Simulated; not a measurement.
# Cu2Sb2, PBE +U: a self-consistent calculation at fixed positions

Program: an electronic-structure code (development build), plane waves with its own PAW datasets. The cell is a known structure type with other elements put in, at an estimated volume. It was generated, and needn't be a real material.

## Input

Lengths are in Å, energies in eV and positions fractional. Keys for the starting density, mixing and convergence are left out.

```yaml
crystal:
  lattice:
    - [5.47322488, 2.73661244, 2.73661244]
    - [2.73661244, 5.47322488, 2.73661244]
    - [2.73661244, 2.73661244, 5.47322488]
  atoms:
    - { symbol: Cu, position: [0.0, 0.0, 0.0], spin: 2.0 }
    - { symbol: Cu, position: [0.5, 0.5, 0.5], spin: 2.0 }
    - { symbol: Sb, position: [0.25, 0.25, 0.25] }
    - { symbol: Sb, position: [0.75, 0.75, 0.75] }
kpoints:
  mp_grid: { grid: [5, 5, 5], shift: [0.0, 0.0, 0.0] }
magnetization:
  spin_polarized: true
scf:
  occupations: { method: fermi_dirac, width: 0.0603 }
hamiltonian:
  pseudopotentials: { kind: paw }
  xc: pbe
  hubbard:
    projectors: all-electron-ortho-atomic
    sites: [{ species: Cu, l: d, u_eff: 4.0 }]
basis:
  ecutwfc: 420
```

## Result

- Free energy: -26217.7679 eV per cell, -6554.4420 eV per atom (its zero depends on the PAW datasets)
- Energy extrapolated to zero smearing: -26217.7578 eV per cell
- Valence electrons: 68
- k-points at the start of the run: 19
- Spin: collinear, with every site's spin moment under 0.01 μB

Electrons near each atom are the smooth valence density's integral over a sphere (radii in Å: Cu 1.40, Sb 1.40). The spheres may overlap, only waves up to 11 Å⁻¹ are summed, and the values aren't ionic charges.

| Atom | Electrons |
|---|---|
| Cu 1 | 18.58 |
| Cu 2 | 18.58 |
| Sb 3 | 13.01 |
| Sb 4 | 13.01 |

Long-wave Fourier components of the smooth valence density, as its integral over the cell times exp(-iG·r), in electrons:

| h k l | d, Å | Re | Im |
|---|---|---|---|
| 1 1 0 | 3.160 | 11.4 | 0.00 |
| 0 1 1 | 3.160 | 11.4 | 0.00 |
| 1 0 1 | 3.160 | 11.4 | 0.00 |
| 2 2 2 | 3.160 | 11.4 | 0.00 |
| 2 1 1 | 2.737 | 44.1 | 0.00 |
| 1 1 2 | 2.737 | 44.1 | 0.00 |
| 1 2 1 | 2.737 | 44.1 | 0.00 |
| 1 0 -1 | 1.935 | 33.4 | 0.00 |
| 3 2 3 | 1.935 | 33.4 | 0.00 |
| 0 1 -1 | 1.935 | 33.4 | 0.00 |
| 1 -1 0 | 1.935 | 33.4 | 0.00 |
| 2 3 3 | 1.935 | 33.4 | 0.00 |
| 3 3 2 | 1.935 | 33.4 | 0.00 |
| 2 1 3 | 1.650 | 10.1 | 0.00 |

This state isn't known to be the ground state.
